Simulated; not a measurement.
# WC, PBE: a self-consistent calculation at fixed positions

Program: an electronic-structure code (development build), plane waves with its own PAW datasets. The cell matches entry 1501516 of the Crystallography Open Database, at 1.016 times its volume per atom.

## Input

Lengths are in Å, energies in eV and positions fractional. Keys for the starting density, mixing and convergence are left out.

```yaml
crystal:
  lattice:
    - [1.460728, 2.530052, 0.0]
    - [-1.460728, 2.530052, 0.0]
    - [0.0, 0.0, 2.852861]
  atoms:
    - { symbol: W, position: [0.0, 0.0, 0.0] }
    - { symbol: C, position: [0.66667, 0.66663, 0.5] }
kpoints:
  mp_grid: { grid: [7, 7, 6], shift: [0.0, 0.0, 0.0] }
magnetization:
  spin_polarized: false
scf:
  occupations: { method: methfessel_paxton, width: 0.0222 }
  lower_state_search: "off"
hamiltonian:
  pseudopotentials: { kind: paw }
  xc: pbe
basis:
  ecutwfc: 420
```

## Result

- Free energy: -10636.0497 eV per cell, -5318.0249 eV per atom (its zero depends on the PAW datasets)
- Energy extrapolated to zero smearing: -10636.0497 eV per cell
- Valence electrons: 18
- k-points at the start of the run: 64
- Spin: not polarised

Electrons near each atom are the smooth valence density's integral over a sphere (radii in Å: W 1.40, C 1.06). The spheres may overlap, only waves up to 11 Å⁻¹ are summed, and the values aren't ionic charges.

| Atom | Electrons |
|---|---|
| W 1 | 12.92 |
| C 2 | 4.06 |

Long-wave Fourier components of the smooth valence density, as its integral over the cell times exp(-iG·r), in electrons:

| h k l | d, Å | Re | Im |
|---|---|---|---|
| 0 0 1 | 2.853 | 4.65 | 0.00 |
| 0 1 0 | 2.530 | 4.88 | 1.63 |
| 1 0 0 | 2.530 | 4.88 | 1.63 |
| 1 1 0 | 2.530 | 4.88 | -1.63 |
| 0 1 1 | 1.893 | 3.96 | -0.93 |
| 0 1 -1 | 1.893 | 3.96 | -0.93 |
| 1 0 1 | 1.893 | 3.96 | -0.93 |
| 1 0 -1 | 1.893 | 3.96 | -0.93 |
| 1 1 1 | 1.893 | 3.96 | 0.93 |
| 1 1 -1 | 1.893 | 3.96 | 0.93 |
| 1 2 0 | 1.461 | 2.10 | 0.00 |
| 1 -1 0 | 1.461 | 2.10 | 0.00 |
| 2 1 0 | 1.461 | 2.10 | 0.00 |
| 0 0 2 | 1.426 | 1.91 | 0.00 |

This state isn't known to be the ground state.
